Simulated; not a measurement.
# Th2Ni2, r2SCAN: a self-consistent calculation at fixed positions

Program: an electronic-structure code (development build), plane waves with its own PAW datasets. The cell is disordered. It was generated, and needn't be a real material.

## Input

Lengths are in Å, energies in eV and positions fractional. Keys for the starting density, mixing and convergence are left out.

```yaml
crystal:
  lattice:
    - [4.887702, -0.610567, 0.262747]
    - [-0.400136, 4.927585, -0.105503]
    - [-0.446954, -0.466024, 4.780407]
  atoms:
    - { symbol: Th, position: [0.873715, 0.85511, 0.618837] }
    - { symbol: Th, position: [0.169747, 0.357978, 0.254413] }
    - { symbol: Ni, position: [0.348175, 0.680881, 0.819795] }
    - { symbol: Ni, position: [0.462004, 0.204702, 0.746045] }
kpoints:
  mp_grid: { grid: [4, 4, 4], shift: [0.5, 0.0, 0.0] }
magnetization:
  spin_polarized: false
scf:
  occupations: { method: fermi_dirac }
  lower_state_search: "off"
hamiltonian:
  pseudopotentials: { kind: paw }
  xc: r2scan
basis:
  ecutwfc: 500
```

## Result

- Free energy: -38178.3937 eV per cell, -9544.5984 eV per atom (its zero depends on the PAW datasets)
- Energy extrapolated to zero smearing: -38178.3240 eV per cell
- Valence electrons: 60
- k-points at the start of the run: 32
- Spin: not polarised

Electrons near each atom are the smooth valence density's integral over a sphere (radii in Å: Th 1.40, Ni 1.38). The spheres may overlap, only waves up to 11 Å⁻¹ are summed, and the values aren't ionic charges.

| Atom | Electrons |
|---|---|
| Th 1 | 8.51 |
| Th 2 | 8.47 |
| Ni 3 | 17.65 |
| Ni 4 | 17.50 |

Long-wave Fourier components of the smooth valence density, as the integral over the cell of the density times exp(-iG·r), in electrons:

| h k l | d, Å | Re | Im |
|---|---|---|---|
| 1 0 0 | 4.822 | -16.2 | -18.2 |
| 0 1 0 | 4.806 | -2.32 | -0.76 |
| 0 0 1 | 4.788 | 0.81 | 28.3 |
| 1 -1 0 | 3.828 | -0.46 | 2.55 |
| 0 1 -1 | 3.612 | -0.22 | -0.70 |
| 1 0 -1 | 3.488 | -13.4 | 14.4 |
| 1 0 1 | 3.314 | 2.27 | -28.4 |
| 0 1 1 | 3.208 | -8.10 | 6.41 |
| 1 1 0 | 3.096 | 2.23 | 14.1 |
| 1 -1 1 | 3.071 | 1.06 | 0.00 |
| 1 -1 -1 | 2.915 | -11.7 | 11.1 |
| 1 1 -1 | 2.739 | 16.5 | -11.3 |
| 1 1 1 | 2.480 | -4.25 | 3.97 |
| 2 0 0 | 2.411 | 5.33 | 17.0 |

This state isn't known to be the ground state. Spin polarisation was switched off, and a magnetic state may lie much lower.
